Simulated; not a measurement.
# Ga2Ca2N2, r2SCAN: a self-consistent calculation at fixed positions

Program: an electronic-structure code (development build), plane waves with its own PAW datasets. The cell is disordered. It was generated, and needn't be a real material.

## Input

Lengths are in Å, energies in eV and positions fractional. Keys for the starting density, mixing and convergence are left out.

```yaml
crystal:
  lattice:
    - [4.772135, -0.386166, -0.592092]
    - [-0.01879, 4.807573, 1.286085]
    - [0.666162, -0.604882, 4.354465]
  atoms:
    - { symbol: Ga, position: [0.527058, 0.664938, 0.606208] }
    - { symbol: Ga, position: [0.853218, 0.390749, 0.878611] }
    - { symbol: Ca, position: [0.336355, 0.325563, 0.178898] }
    - { symbol: Ca, position: [0.0589, 0.927661, 0.731716] }
    - { symbol: "N", position: [0.571165, 0.064647, 0.752959] }
    - { symbol: "N", position: [0.864785, 0.760876, 0.260257] }
kpoints:
  mp_grid: { grid: [4, 4, 4], shift: [0.0, 0.0, 0.5] }
magnetization:
  spin_polarized: false
scf:
  occupations: { method: fermi_dirac }
  lower_state_search: "off"
hamiltonian:
  pseudopotentials: { kind: paw }
  xc: r2scan
basis:
  ecutwfc: 500
```

## Result

- Free energy: -11991.9792 eV per cell, -1998.6632 eV per atom (its zero depends on the PAW datasets)
- Energy extrapolated to zero smearing: -11991.9462 eV per cell
- Valence electrons: 56
- k-points at the start of the run: 32
- Spin: not polarised

Electrons near each atom are the smooth valence density's integral over a sphere (radii in Å: Ga 1.40, Ca 1.40, N 1.02). The spheres may overlap, only waves up to 11 Å⁻¹ are summed, and the values aren't ionic charges.

| Atom | Electrons |
|---|---|
| Ga 1 | 12.19 |
| Ga 2 | 12.15 |
| Ca 3 | 8.49 |
| Ca 4 | 8.67 |
| N 5 | 4.66 |
| N 6 | 4.51 |

Long-wave Fourier components of the smooth valence density, as the integral over the cell of the density times exp(-iG·r), in electrons:

| h k l | d, Å | Re | Im |
|---|---|---|---|
| 0 1 0 | 4.905 | -6.46 | 1.83 |
| 1 0 0 | 4.787 | -2.08 | 6.69 |
| 0 0 1 | 4.407 | 1.51 | 14.9 |
| 1 -1 0 | 3.649 | 6.77 | -2.11 |
| 0 1 1 | 3.506 | -6.63 | -11.0 |
| 1 0 1 | 3.332 | 1.95 | 2.88 |
| 1 1 0 | 3.239 | 1.50 | -7.12 |
| 1 0 -1 | 3.159 | 16.4 | 1.34 |
| 0 1 -1 | 3.090 | -0.12 | -15.9 |
| 1 -1 -1 | 2.887 | -7.72 | 3.18 |
| 1 1 1 | 2.773 | 10.4 | 11.6 |
| 1 -1 1 | 2.740 | -9.96 | -15.1 |
| 1 1 -1 | 2.473 | -17.1 | -7.49 |
| 0 2 0 | 2.453 | -2.74 | 6.62 |

This state isn't known to be the ground state.
